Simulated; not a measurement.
# SrSbZr2F11, a composed functional: a self-consistent calculation at fixed positions

Program: an electronic-structure code (development build), plane waves with its own PAW datasets. The cell is a known structure type with other elements put in, at an estimated volume, with no exact symmetry. It was generated, and needn't be a real material.

## Input

Lengths are in Å, energies in eV and positions fractional. Keys for the starting density, mixing and convergence are left out.

```yaml
crystal:
  lattice:
    - [4.68157433, 3.56766419, -0.01217278]
    - [4.71308787, -3.61013684, -0.04456981]
    - [3.57491623, -0.04929244, -7.14174195]
  atoms:
    - { symbol: Sr, position: [0.994879, 0.004396, 0.988854] }
    - { symbol: Sb, position: [0.001291, 0.998019, 0.507464] }
    - { symbol: Zr, position: [0.494981, 0.495816, 0.764065] }
    - { symbol: Zr, position: [0.498849, 0.49632, 0.238868] }
    - { symbol: F, position: [0.506588, 0.485833, 0.499225] }
    - { symbol: F, position: [0.321669, 0.68419, 0.003312] }
    - { symbol: F, position: [0.661947, 0.341786, 0.993258] }
    - { symbol: F, position: [0.267817, 0.254863, 0.355602] }
    - { symbol: F, position: [0.756453, 0.739085, 0.64717] }
    - { symbol: F, position: [0.254642, 0.258091, 0.893865] }
    - { symbol: F, position: [0.735962, 0.735624, 0.11193] }
    - { symbol: F, position: [0.226324, 0.816125, 0.696707] }
    - { symbol: F, position: [0.206781, 0.768849, 0.291037] }
    - { symbol: F, position: [0.76959, 0.186584, 0.31035] }
    - { symbol: F, position: [0.80501, 0.20835, 0.69459] }
kpoints:
  mp_grid: { grid: [4, 4, 3], shift: [0.5, 0.0, 0.5] }
magnetization:
  spin_polarized: false
scf:
  occupations: { method: fermi_dirac }
  lower_state_search: "off"
hamiltonian:
  pseudopotentials: { kind: paw }
  xc:
    exchange: { pbe: { weight: 1.0, kappa: 0.509, mu: 0.1466 } }
    correlation: { pbe: { weight: 1.0, beta: 0.0386 } }
basis:
  ecutwfc: 420
```

## Result

- Free energy: -27067.0096 eV per cell, -1804.4673 eV per atom (its zero depends on the PAW datasets)
- Energy extrapolated to zero smearing: -27066.8435 eV per cell
- Valence electrons: 126
- k-points at the start of the run: 24
- Spin: not polarised

Electrons near each atom are the smooth valence density's integral over a sphere (radii in Å: Sr 1.40, Sb 1.40, Zr 1.40, F 0.96). The spheres may overlap, only waves up to 11 Å⁻¹ are summed, and the values aren't ionic charges.

| Atom | Electrons |
|---|---|
| Sr 1 | 8.19 |
| Sb 2 | 13.04 |
| Zr 3 | 10.22 |
| Zr 4 | 10.39 |
| F 5 | 6.74 |
| F 6 | 6.73 |
| F 7 | 6.74 |
| F 8 | 6.75 |
| F 9 | 6.72 |
| F 10 | 6.76 |
| F 11 | 6.76 |
| F 12 | 6.72 |
| F 13 | 6.71 |
| F 14 | 6.71 |
| F 15 | 6.72 |

Long-wave Fourier components of the smooth valence density, as its integral over the cell times exp(-iG·r), in electrons:

| h k l | d, Å | Re | Im |
|---|---|---|---|
| 0 0 1 | 7.120 | -3.01 | 1.07 |
| 0 1 0 | 5.460 | -5.26 | -0.42 |
| 1 0 0 | 5.440 | -6.94 | -0.42 |
| 0 1 1 | 5.149 | -9.37 | 3.32 |
| 1 0 1 | 5.084 | -9.91 | 1.37 |
| 1 1 1 | 4.644 | -2.86 | -0.65 |
| 1 1 0 | 4.188 | 51.0 | 1.25 |
| 1 0 -1 | 3.825 | -5.45 | -3.41 |
| 0 1 -1 | 3.812 | -7.29 | -0.34 |
| 1 1 2 | 3.648 | -3.46 | -1.22 |
| 1 -1 0 | 3.589 | 32.1 | -1.68 |
| 0 0 2 | 3.560 | 0.19 | -0.01 |
| 0 1 2 | 3.506 | 36.1 | -2.05 |
| 1 0 2 | 3.470 | 33.7 | -1.00 |

This state isn't known to be the ground state.
